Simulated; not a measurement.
# O7P2, PBE: a self-consistent calculation at fixed positions

Program: an electronic-structure code (development build), plane waves with its own PAW datasets. The system is an isolated atom, molecule or cluster in a periodic box.

## Input

Lengths are in Å, energies in eV and positions fractional. Keys for the starting density, mixing and convergence are left out.

```yaml
crystal:
  lattice:
    - [17.084254, 0.0, 0.0]
    - [0.0, 17.084254, 0.0]
    - [0.0, 0.0, 17.084254]
  atoms:
    - { symbol: O, position: [0.5, 0.5, 0.5] }
    - { symbol: P, position: [0.565619339, 0.5, 0.558166517] }
    - { symbol: O, position: [0.614513754, 0.427396474, 0.553692169] }
    - { symbol: O, position: [0.524975143, 0.5, 0.637586184] }
    - { symbol: O, position: [0.614513754, 0.572603526, 0.553692169] }
    - { symbol: P, position: [0.484330946, 0.5, 0.717005851] }
    - { symbol: O, position: [0.435436531, 0.427396474, 0.721480199] }
    - { symbol: O, position: [0.435436531, 0.572603526, 0.721480199] }
    - { symbol: O, position: [0.549950285, 0.5, 0.775172368] }
kpoints:
  mp_grid: { grid: [1, 1, 1], shift: [0.0, 0.0, 0.0] }
magnetization:
  spin_polarized: false
scf:
  occupations: { method: gaussian, width: 0.0162 }
  lower_state_search: "off"
hamiltonian:
  pseudopotentials: { kind: paw }
  xc: pbe
basis:
  ecutwfc: 420
```

## Result

- Free energy: -5473.6474 eV per cell, -608.1830 eV per atom (its zero depends on the PAW datasets)
- Energy extrapolated to zero smearing: -5473.6330 eV per cell
- Valence electrons: 52
- k-points at the start of the run: 1
- Spin: not polarised

Electrons near each atom are the smooth valence density's integral over a sphere (radii in Å: O 0.95, P 1.39). The spheres may overlap, only waves up to 11 Å⁻¹ are summed, and the values aren't ionic charges.

| Atom | Electrons |
|---|---|
| O 1 | 5.68 |
| P 2 | 10.42 |
| O 3 | 5.68 |
| O 4 | 6.12 |
| O 5 | 5.68 |
| P 6 | 10.42 |
| O 7 | 5.68 |
| O 8 | 5.68 |
| O 9 | 5.68 |

Long-wave Fourier components of the smooth valence density, as its integral over the cell times exp(-iG·r), in electrons:

| h k l | d, Å | Re | Im |
|---|---|---|---|
| 0 0 1 | 17.084 | -27.6 | 32.4 |
| 0 1 0 | 17.084 | -48.7 | 0.00 |
| 1 0 0 | 17.084 | -46.4 | 7.35 |
| 0 1 1 | 12.080 | 25.8 | -30.3 |
| 0 1 -1 | 12.080 | 25.8 | 30.3 |
| 1 0 1 | 12.080 | 23.2 | -37.9 |
| 1 0 -1 | 12.080 | 24.6 | 21.0 |
| 1 1 0 | 12.080 | 43.7 | -6.91 |
| 1 -1 0 | 12.080 | 43.7 | -6.91 |
| 1 1 1 | 9.864 | -21.6 | 35.2 |
| 1 1 -1 | 9.864 | -23.3 | -20.0 |
| 1 -1 1 | 9.864 | -21.6 | 35.2 |
| 1 -1 -1 | 9.864 | -23.3 | -20.0 |
| 0 0 2 | 8.542 | -3.12 | -19.6 |

This state isn't known to be the ground state.
